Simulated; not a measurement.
# Ni5P, r2SCAN: a self-consistent calculation at fixed positions

Program: an electronic-structure code (development build), plane waves with its own PAW datasets. The cell is a known structure type with other elements put in, then strained and with its atoms displaced. It was generated, and needn't be a real material.

## Input

Lengths are in Å, energies in eV and positions fractional. Keys for the starting density, mixing and convergence are left out.

```yaml
crystal:
  lattice:
    - [-0.030134, 3.286971, 3.225934]
    - [3.3349, 0.030212, 3.165589]
    - [3.423467, 3.315193, -0.058356]
  atoms:
    - { symbol: Ni, position: [0.250767, 0.241729, 0.262019] }
    - { symbol: P, position: [0.005345, 0.988326, 0.005791] }
    - { symbol: Ni, position: [0.640207, 0.637975, 0.609312] }
    - { symbol: Ni, position: [0.146114, 0.619008, 0.625355] }
    - { symbol: Ni, position: [0.628963, 0.620047, 0.139416] }
    - { symbol: Ni, position: [0.624916, 0.147067, 0.616946] }
kpoints:
  mp_grid: { grid: [5, 5, 5], shift: [0.5, 0.5, 0.5] }
magnetization:
  spin_polarized: false
scf:
  occupations: { method: gaussian, width: 0.0344 }
  lower_state_search: "off"
hamiltonian:
  pseudopotentials: { kind: paw }
  xc: r2scan
basis:
  ecutwfc: 500
```

## Result

- Free energy: -29983.2779 eV per cell, -4997.2130 eV per atom (its zero depends on the PAW datasets)
- Energy extrapolated to zero smearing: -29983.2764 eV per cell
- Valence electrons: 95
- k-points at the start of the run: 63
- Spin: not polarised

Electrons near each atom are the smooth valence density's integral over a sphere (radii in Å: Ni 1.38, P 1.39). The spheres may overlap, only waves up to 11 Å⁻¹ are summed, and the values aren't ionic charges.

| Atom | Electrons |
|---|---|
| Ni 1 | 17.44 |
| P 2 | 4.26 |
| Ni 3 | 17.99 |
| Ni 4 | 17.99 |
| Ni 5 | 17.98 |
| Ni 6 | 18.06 |

Long-wave Fourier components of the smooth valence density, as its integral over the cell times exp(-iG·r), in electrons:

| h k l | d, Å | Re | Im |
|---|---|---|---|
| 0 0 1 | 3.876 | -22.4 | 3.63 |
| 1 0 0 | 3.834 | -18.9 | 6.03 |
| 1 1 1 | 3.786 | -20.2 | -4.08 |
| 0 1 0 | 3.742 | -19.2 | 5.10 |
| 0 1 1 | 3.392 | -9.34 | 0.35 |
| 1 0 1 | 3.286 | -7.79 | 0.80 |
| 1 1 0 | 3.223 | -11.2 | -0.57 |
| 1 1 2 | 2.381 | 12.8 | -1.05 |
| 1 0 -1 | 2.380 | 12.6 | -1.29 |
| 1 -1 0 | 2.340 | 12.8 | -1.22 |
| 2 1 1 | 2.302 | 12.8 | 1.99 |
| 0 1 -1 | 2.300 | 12.4 | 0.72 |
| 1 2 1 | 2.296 | 12.8 | 3.49 |
| 0 1 2 | 2.061 | 16.2 | 26.0 |

This state isn't known to be the ground state.
